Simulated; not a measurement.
# Au4Fe2, PBE: a self-consistent calculation at fixed positions

Program: an electronic-structure code (development build), plane waves with its own PAW datasets. The cell is a known structure type with other elements put in, then strained and with its atoms displaced. It was generated, and needn't be a real material.

## Input

Lengths are in Å, energies in eV and positions fractional. Keys for the starting density, mixing and convergence are left out.

```yaml
crystal:
  lattice:
    - [-2.09139, 3.143331, 3.695995]
    - [4.272198, -0.034225, 0.080546]
    - [2.039818, 3.139047, -3.72177]
  atoms:
    - { symbol: Au, position: [0.202862, 0.123678, 0.8646] }
    - { symbol: Au, position: [0.621032, 0.134853, 0.300538] }
    - { symbol: Au, position: [0.770197, 0.766035, 0.159777] }
    - { symbol: Au, position: [0.400509, 0.83928, 0.741688] }
    - { symbol: Fe, position: [0.746301, 0.502819, 0.669182] }
    - { symbol: Fe, position: [0.222055, 0.422905, 0.312254] }
kpoints:
  mp_grid: { grid: [4, 5, 4], shift: [0.0, 0.5, 0.5] }
magnetization:
  spin_polarized: true
  magnetic_field: -46.3
scf:
  occupations: { method: fermi_dirac }
hamiltonian:
  pseudopotentials: { kind: paw }
  xc: pbe
basis:
  ecutwfc: 420
```

## Result

- Free energy: -61552.9105 eV per cell, -10258.8184 eV per atom (its zero depends on the PAW datasets)
- Energy extrapolated to zero smearing: -61552.8213 eV per cell
- Valence electrons: 108
- k-points at the start of the run: 40
- Spin: collinear
- Total spin moment of the cell: about -6.3 μB

Electrons near each atom are the smooth valence density's integral over a sphere (radii in Å: Au 1.40, Fe 1.40). The spheres may overlap, only waves up to 11 Å⁻¹ are summed, and the values aren't ionic charges. The spin moments are the program's own, from other spheres that don't overlap.

| Atom | Electrons | Spin moment, μB |
|---|---|---|
| Au 1 | 18.25 | -0.06 |
| Au 2 | 18.28 | -0.07 |
| Au 3 | 18.32 | -0.07 |
| Au 4 | 18.40 | -0.06 |
| Fe 5 | 15.23 | -3.04 |
| Fe 6 | 15.08 | -3.13 |

Long-wave Fourier components of the smooth valence density, as its integral over the cell times exp(-iG·r), in electrons:

| h k l | d, Å | Re | Im |
|---|---|---|---|
| 0 0 1 | 4.832 | 0.94 | -1.36 |
| 1 0 0 | 4.796 | -15.3 | 2.37 |
| 0 1 0 | 3.771 | 3.87 | -0.29 |
| 1 0 -1 | 3.747 | -9.36 | -2.89 |
| 1 -1 -1 | 3.651 | -2.00 | 2.45 |
| 1 -1 0 | 3.558 | 3.72 | -3.46 |
| 0 1 1 | 3.505 | 5.99 | 9.53 |
| 1 0 1 | 3.141 | 19.1 | -6.98 |
| 0 1 -1 | 2.627 | 18.2 | 1.37 |
| 1 1 0 | 2.594 | -19.7 | -8.84 |
| 2 -1 -1 | 2.535 | -17.6 | 1.79 |
| 1 -1 -2 | 2.526 | 19.4 | -0.43 |
| 1 -1 1 | 2.435 | 28.6 | -5.73 |
| 0 0 2 | 2.416 | -33.9 | 3.91 |

This state isn't known to be the ground state.
